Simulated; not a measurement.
# Se2Rb4, PBE: a self-consistent calculation at fixed positions

Program: an electronic-structure code (development build), plane waves with its own PAW datasets. The cell is strained, with displaced atoms. It was generated, and needn't be a real material.

## Input

Lengths are in Å, energies in eV and positions fractional. Keys for the starting density, mixing and convergence are left out.

```yaml
crystal:
  lattice:
    - [-4.164057, 8.467946, 4.110684]
    - [3.957083, -0.027586, 3.958883]
    - [3.921865, 4.109062, 0.007631]
  atoms:
    - { symbol: Se, position: [0.983925, 0.103521, 0.988809] }
    - { symbol: Se, position: [0.512305, 0.434074, 0.998902] }
    - { symbol: Rb, position: [0.134524, 0.324547, 0.267714] }
    - { symbol: Rb, position: [0.686249, 0.868838, 0.169328] }
    - { symbol: Rb, position: [0.415519, 0.089931, 0.666364] }
    - { symbol: Rb, position: [0.889739, 0.592952, 0.794621] }
kpoints:
  mp_grid: { grid: [2, 4, 4], shift: [0.0, 0.0, 0.0] }
magnetization:
  spin_polarized: false
scf:
  occupations: { method: fermi_dirac }
  lower_state_search: "off"
hamiltonian:
  pseudopotentials: { kind: paw }
  xc: pbe
basis:
  ecutwfc: 420
```

## Result

- Free energy: -24012.6141 eV per cell, -4002.1024 eV per atom (its zero depends on the PAW datasets)
- Energy extrapolated to zero smearing: -24012.6140 eV per cell
- Valence electrons: 68
- k-points at the start of the run: 20
- Spin: not polarised

Electrons near each atom are the smooth valence density's integral over a sphere (radii in Å: Se 1.40, Rb 1.40). The spheres may overlap, only waves up to 11 Å⁻¹ are summed, and the values aren't ionic charges.

| Atom | Electrons |
|---|---|
| Se 1 | 15.08 |
| Se 2 | 14.95 |
| Rb 3 | 7.47 |
| Rb 4 | 7.49 |
| Rb 5 | 7.48 |
| Rb 6 | 7.54 |

Long-wave Fourier components of the smooth valence density, as the integral over the cell of the density times exp(-iG·r), in electrons:

| h k l | d, Å | Re | Im |
|---|---|---|---|
| 1 0 0 | 9.578 | 1.38 | 5.27 |
| 1 0 1 | 4.928 | 1.53 | 7.47 |
| 0 1 0 | 4.800 | -0.13 | -14.9 |
| 2 0 0 | 4.789 | 26.5 | 1.59 |
| 0 1 1 | 4.775 | -4.70 | -9.12 |
| 1 -1 0 | 4.670 | 22.5 | 2.91 |
| 1 1 1 | 4.629 | 25.1 | -1.06 |
| 0 0 1 | 4.621 | 28.4 | 0.81 |
| 2 0 1 | 4.176 | 3.56 | 6.88 |
| 1 1 0 | 3.992 | 1.32 | -2.41 |
| 1 -1 -1 | 3.989 | 3.98 | 12.6 |
| 2 -1 0 | 3.777 | -0.78 | 18.6 |
| 2 1 1 | 3.746 | -3.35 | -8.54 |
| 1 0 -1 | 3.670 | 2.66 | 8.06 |

This state isn't known to be the ground state.
